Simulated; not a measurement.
# Cu2Sn2, a composed functional: a self-consistent calculation at fixed positions

Program: an electronic-structure code (development build), plane waves with its own PAW datasets. The cell is a known structure type with other elements put in, then strained and with its atoms displaced. It was generated, and needn't be a real material.

## Input

Lengths are in Å, energies in eV and positions fractional. Keys for the starting density, mixing and convergence are left out.

```yaml
crystal:
  lattice:
    - [4.957147, -0.083363, 0.176088]
    - [-0.05375, 3.174203, -0.047606]
    - [0.185654, -0.077847, 5.191166]
  atoms:
    - { symbol: Cu, position: [0.261927, 0.922555, 0.173923] }
    - { symbol: Cu, position: [0.780119, 0.121464, 0.798749] }
    - { symbol: Sn, position: [0.277153, 0.615468, 0.63319] }
    - { symbol: Sn, position: [0.782846, 0.383745, 0.298883] }
kpoints:
  mp_grid: { grid: [4, 6, 4], shift: [0.5, 0.5, 0.0] }
magnetization:
  spin_polarized: false
scf:
  occupations: { method: fermi_dirac }
  lower_state_search: "off"
hamiltonian:
  pseudopotentials: { kind: paw }
  xc:
    exchange: { pbe: { weight: 1.0, kappa: 0.983, mu: 0.2353 } }
    correlation: lyp
basis:
  ecutwfc: 420
```

## Result

- Free energy: -25341.4100 eV per cell, -6335.3525 eV per atom (its zero depends on the PAW datasets)
- Energy extrapolated to zero smearing: -25341.3828 eV per cell
- Valence electrons: 66
- k-points at the start of the run: 48
- Spin: not polarised

Electrons near each atom are the smooth valence density's integral over a sphere (radii in Å: Cu 1.40, Sn 1.40). The spheres may overlap, only waves up to 11 Å⁻¹ are summed, and the values aren't ionic charges.

| Atom | Electrons |
|---|---|
| Cu 1 | 18.36 |
| Cu 2 | 18.32 |
| Sn 3 | 12.28 |
| Sn 4 | 12.27 |

Long-wave Fourier components of the smooth valence density, as its integral over the cell times exp(-iG·r), in electrons:

| h k l | d, Å | Re | Im |
|---|---|---|---|
| 0 0 1 | 5.180 | 2.10 | -1.26 |
| 1 0 0 | 4.946 | 2.32 | -0.33 |
| 1 0 1 | 3.710 | -12.1 | 1.74 |
| 1 0 -1 | 3.457 | 13.8 | -0.05 |
| 0 1 0 | 3.172 | 11.2 | -3.38 |
| 0 1 -1 | 2.740 | 7.56 | -1.53 |
| 1 -1 0 | 2.710 | -24.8 | 1.81 |
| 0 1 1 | 2.672 | 20.5 | -1.90 |
| 1 1 0 | 2.632 | 25.9 | -6.36 |
| 0 0 2 | 2.590 | -25.4 | -6.21 |
| 2 0 0 | 2.473 | -37.8 | 11.8 |
| 1 -1 1 | 2.466 | -29.8 | -2.45 |
| 1 0 2 | 2.364 | -29.9 | -3.36 |
| 1 1 1 | 2.360 | -24.6 | 1.90 |

This state isn't known to be the ground state.
